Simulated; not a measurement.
# OH2, PBEsol: a self-consistent calculation at fixed positions

Program: an electronic-structure code (development build), plane waves with its own PAW datasets. The system is an isolated atom, molecule or cluster in a periodic box.

## Input

Lengths are in Å, energies in eV and positions fractional. Keys for the starting density, mixing and convergence are left out.

```yaml
crystal:
  lattice:
    - [10.951457, 0.0, 0.0]
    - [0.0, 10.710318, 0.0]
    - [0.0, 0.0, 11.090785]
  atoms:
    - { symbol: O, position: [0.520091127, 0.469875483, 0.46139338] }
    - { symbol: H, position: [0.54189557, 0.46841852, 0.547650505] }
    - { symbol: H, position: [0.45810443, 0.53158148, 0.452349495] }
kpoints:
  mp_grid: { grid: [1, 1, 1], shift: [0.0, 0.0, 0.0] }
magnetization:
  spin_polarized: false
scf:
  occupations: { method: fixed }
  lower_state_search: "off"
hamiltonian:
  pseudopotentials: { kind: paw }
  xc: pbesol
basis:
  ecutwfc: 420
```

## Result

- Free energy: -592.1203 eV per cell, -197.3734 eV per atom (its zero depends on the PAW datasets)
- Valence electrons: 8
- k-points at the start of the run: 1
- Spin: not polarised

Electrons near each atom are the smooth valence density's integral over a sphere (radii in Å: O 0.95, H 0.66). The spheres may overlap, only waves up to 11 Å⁻¹ are summed, and the values aren't ionic charges.

| Atom | Electrons |
|---|---|
| O 1 | 5.95 |
| H 2 | 1.00 |
| H 3 | 1.09 |

Long-wave Fourier components of the smooth valence density, as its integral over the cell times exp(-iG·r), in electrons:

| h k l | d, Å | Re | Im |
|---|---|---|---|
| 0 0 1 | 11.091 | -7.53 | -1.55 |
| 1 0 0 | 10.951 | -7.66 | 0.81 |
| 0 1 0 | 10.710 | -7.60 | -1.21 |
| 1 0 1 | 7.793 | 7.34 | 0.72 |
| 1 0 -1 | 7.793 | 7.10 | -2.25 |
| 0 1 1 | 7.704 | 6.94 | 2.61 |
| 0 1 -1 | 7.704 | 7.38 | -0.33 |
| 1 1 0 | 7.657 | 7.46 | 0.39 |
| 1 -1 0 | 7.657 | 7.11 | -1.94 |
| 1 1 1 | 6.301 | -6.94 | -1.82 |
| 1 1 -1 | 6.301 | -7.14 | 1.08 |
| 1 -1 1 | 6.301 | -7.02 | 0.45 |
| 1 -1 -1 | 6.301 | -6.37 | 3.21 |
| 0 0 2 | 5.545 | 6.27 | 2.76 |

This state isn't known to be the ground state.
